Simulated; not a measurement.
# CdO2Hg, PBE: a self-consistent calculation at fixed positions

Program: an electronic-structure code (development build), plane waves with its own PAW datasets. The cell is a crystal's, with a point defect. It was generated, and needn't be a real material.

## Input

Lengths are in Å, energies in eV and positions fractional. Keys for the starting density, mixing and convergence are left out.

```yaml
crystal:
  lattice:
    - [2.89466, 1.771251, -0.008786]
    - [2.844132, -1.684408, -0.043271]
    - [0.176525, -0.056794, -5.74864]
  atoms:
    - { symbol: Cd, position: [0.028545, 0.031818, 0.978572] }
    - { symbol: O, position: [0.545517, 0.540487, 0.516377] }
    - { symbol: O, position: [0.261247, 0.377114, 0.239688] }
    - { symbol: Hg, position: [0.682472, 0.720954, 0.775439] }
kpoints:
  mp_grid: { grid: [6, 6, 3], shift: [0.0, 0.0, 0.5] }
magnetization:
  spin_polarized: false
scf:
  occupations: { method: fermi_dirac }
  lower_state_search: "off"
hamiltonian:
  pseudopotentials: { kind: paw }
  xc: pbe
basis:
  ecutwfc: 420
```

## Result

- Free energy: -23191.0869 eV per cell, -5797.7717 eV per atom (its zero depends on the PAW datasets)
- Energy extrapolated to zero smearing: -23191.0590 eV per cell
- Valence electrons: 52
- k-points at the start of the run: 56
- Spin: not polarised

Electrons near each atom are the smooth valence density's integral over a sphere (radii in Å: Cd 1.40, O 0.95, Hg 1.40). The spheres may overlap, only waves up to 11 Å⁻¹ are summed, and the values aren't ionic charges.

| Atom | Electrons |
|---|---|
| Cd 1 | 19.57 |
| O 2 | 5.58 |
| O 3 | 5.33 |
| Hg 4 | 19.72 |

Long-wave Fourier components of the smooth valence density, as its integral over the cell times exp(-iG·r), in electrons:

| h k l | d, Å | Re | Im |
|---|---|---|---|
| 0 0 1 | 5.746 | 15.0 | 14.3 |
| 1 0 0 | 2.999 | 3.59 | 5.83 |
| 0 1 0 | 2.919 | 3.48 | 7.42 |
| 0 0 2 | 2.873 | 1.18 | 6.09 |
| 1 1 0 | 2.866 | 3.16 | -10.6 |
| 1 0 1 | 2.662 | 1.21 | -4.87 |
| 1 0 -1 | 2.655 | 28.7 | 1.08 |
| 0 1 1 | 2.643 | 1.90 | 0.31 |
| 1 1 1 | 2.607 | 16.0 | -7.55 |
| 0 1 -1 | 2.564 | 27.6 | -3.80 |
| 1 1 -1 | 2.525 | -3.64 | 1.08 |
| 0 1 2 | 2.088 | 7.57 | -3.59 |
| 1 0 2 | 2.078 | 7.43 | -2.64 |
| 1 0 -2 | 2.071 | 11.9 | -7.12 |

This state isn't known to be the ground state.
